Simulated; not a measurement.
# O6W2, r2SCANh: a self-consistent calculation at fixed positions

Program: an electronic-structure code (development build), plane waves with its own PAW datasets. The cell matches entry 1521534 of the Crystallography Open Database, at 1.000 times its volume per atom.

## Input

Lengths are in Å, energies in eV and positions fractional. Keys for the starting density, mixing and convergence are left out.

```yaml
crystal:
  lattice:
    - [5.558, 0.0, 0.0]
    - [0.0, 5.558, 0.0]
    - [0.0, 0.0, 3.745]
  atoms:
    - { symbol: O, position: [0.25, 0.25, 0.478] }
    - { symbol: O, position: [0.75, 0.75, 0.522] }
    - { symbol: W, position: [0.25, 0.25, 0.9271] }
    - { symbol: W, position: [0.75, 0.75, 0.0729] }
    - { symbol: O, position: [0.0, 0.0, 0.0] }
    - { symbol: O, position: [0.5, 0.0, 0.0] }
    - { symbol: O, position: [0.5, 0.5, 0.0] }
    - { symbol: O, position: [0.0, 0.5, 0.0] }
kpoints:
  mp_grid: { grid: [2, 2, 4], shift: [0, 0, 0] }
magnetization:
  spin_polarized: false
scf:
  occupations: { method: gaussian, width: 0.1346 }
hamiltonian:
  pseudopotentials: { kind: paw }
  xc: r2scanh
basis:
  ecutwfc: 500
```

## Result

The hybrid ran on the mesh above. Its free energy and density were then corrected to a 3×3×5 mesh, by adding the change that an r2SCAN run showed between the two meshes.

- Free energy: -24202.9081 eV per cell, -3025.3635 eV per atom (its zero depends on the PAW datasets)
- Valence electrons: 64
- k-points at the start of the run: 9
- Spin: not polarised

Electrons near each atom are the smooth valence density's integral over a sphere (radii in Å: O 0.95, W 1.40). The spheres may overlap, only waves up to 11 Å⁻¹ are summed, and the values aren't ionic charges.

| Atom | Electrons |
|---|---|
| O 1 | 5.96 |
| O 2 | 5.96 |
| W 3 | 13.35 |
| W 4 | 13.35 |
| O 5 | 5.74 |
| O 6 | 5.74 |
| O 7 | 5.74 |
| O 8 | 5.74 |

Long-wave Fourier components of the smooth valence density, as its integral over the cell times exp(-iG·r), in electrons:

| h k l | d, Å | Re | Im |
|---|---|---|---|
| 1 1 0 | 3.930 | -27.9 | 0.00 |
| 1 -1 0 | 3.930 | 27.9 | 0.00 |
| 0 0 1 | 3.745 | 25.6 | 0.00 |
| 0 1 1 | 3.106 | 5.27 | 0.00 |
| 0 1 -1 | 3.106 | -5.27 | 0.00 |
| 1 0 1 | 3.106 | 5.27 | 0.00 |
| 1 0 -1 | 3.106 | -5.27 | 0.00 |
| 0 2 0 | 2.779 | -4.32 | 0.00 |
| 2 0 0 | 2.779 | -4.32 | 0.00 |
| 1 1 1 | 2.711 | -2.87 | 0.00 |
| 1 1 -1 | 2.711 | -2.87 | 0.00 |
| 1 -1 1 | 2.711 | 2.87 | 0.00 |
| 1 -1 -1 | 2.711 | 2.87 | 0.00 |
| 0 2 1 | 2.232 | 12.2 | 0.00 |

This state isn't known to be the ground state.
